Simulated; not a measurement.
# SrPd2Si2, a composed functional: a self-consistent calculation at fixed positions

Program: an electronic-structure code (development build), plane waves with its own PAW datasets. The cell is a known structure type with other elements put in, at an estimated volume. It was generated, and needn't be a real material.

## Input

Lengths are in Å, energies in eV and positions fractional. Keys for the starting density, mixing and convergence are left out.

```yaml
crystal:
  lattice:
    - [0.0, 4.214711, 0.0]
    - [4.214711, 0.0, 0.0]
    - [2.107356, 2.107356, -5.028023]
  atoms:
    - { symbol: Sr, position: [0.0, 0.0, 0.0] }
    - { symbol: Pd, position: [0.75, 0.25, 0.5] }
    - { symbol: Pd, position: [0.25, 0.75, 0.5] }
    - { symbol: Si, position: [0.375, 0.375, 0.25] }
    - { symbol: Si, position: [0.625, 0.625, 0.75] }
kpoints:
  mp_grid: { grid: [5, 5, 4], shift: [0.5, 0.5, 0.5] }
magnetization:
  spin_polarized: false
scf:
  occupations: { method: gaussian, width: 0.148 }
  lower_state_search: "off"
hamiltonian:
  pseudopotentials: { kind: paw }
  xc: { exchange: pbe, correlation: vwn5 }
basis:
  ecutwfc: 420
```

## Result

- Free energy: -18941.1945 eV per cell, -3788.2389 eV per atom (its zero depends on the PAW datasets)
- Energy extrapolated to zero smearing: -18941.1741 eV per cell
- Valence electrons: 54
- k-points at the start of the run: 30
- Spin: not polarised

Electrons near each atom are the smooth valence density's integral over a sphere (radii in Å: Sr 1.40, Pd 1.40, Si 1.40). The spheres may overlap, only waves up to 11 Å⁻¹ are summed, and the values aren't ionic charges.

| Atom | Electrons |
|---|---|
| Sr 1 | 8.16 |
| Pd 2 | 17.57 |
| Pd 3 | 17.57 |
| Si 4 | 3.63 |
| Si 5 | 3.63 |

Long-wave Fourier components of the smooth valence density, as its integral over the cell times exp(-iG·r), in electrons:

| h k l | d, Å | Re | Im |
|---|---|---|---|
| 0 0 1 | 5.028 | -23.3 | 0.00 |
| 0 1 0 | 3.887 | 3.33 | 0.00 |
| 0 1 1 | 3.887 | 3.33 | 0.00 |
| 1 0 0 | 3.887 | 3.33 | 0.00 |
| 1 0 1 | 3.887 | 3.33 | 0.00 |
| 1 1 1 | 2.980 | -16.5 | 0.00 |
| 1 -1 0 | 2.980 | -16.5 | 0.00 |
| 0 1 2 | 2.623 | 4.84 | 0.00 |
| 1 0 2 | 2.623 | 4.84 | 0.00 |
| 0 1 -1 | 2.623 | 4.85 | 0.00 |
| 1 0 -1 | 2.623 | 4.85 | 0.00 |
| 1 1 2 | 2.564 | 24.0 | 0.00 |
| 1 -1 1 | 2.564 | 24.0 | 0.00 |
| 1 -1 -1 | 2.564 | 24.0 | 0.00 |

This state isn't known to be the ground state.
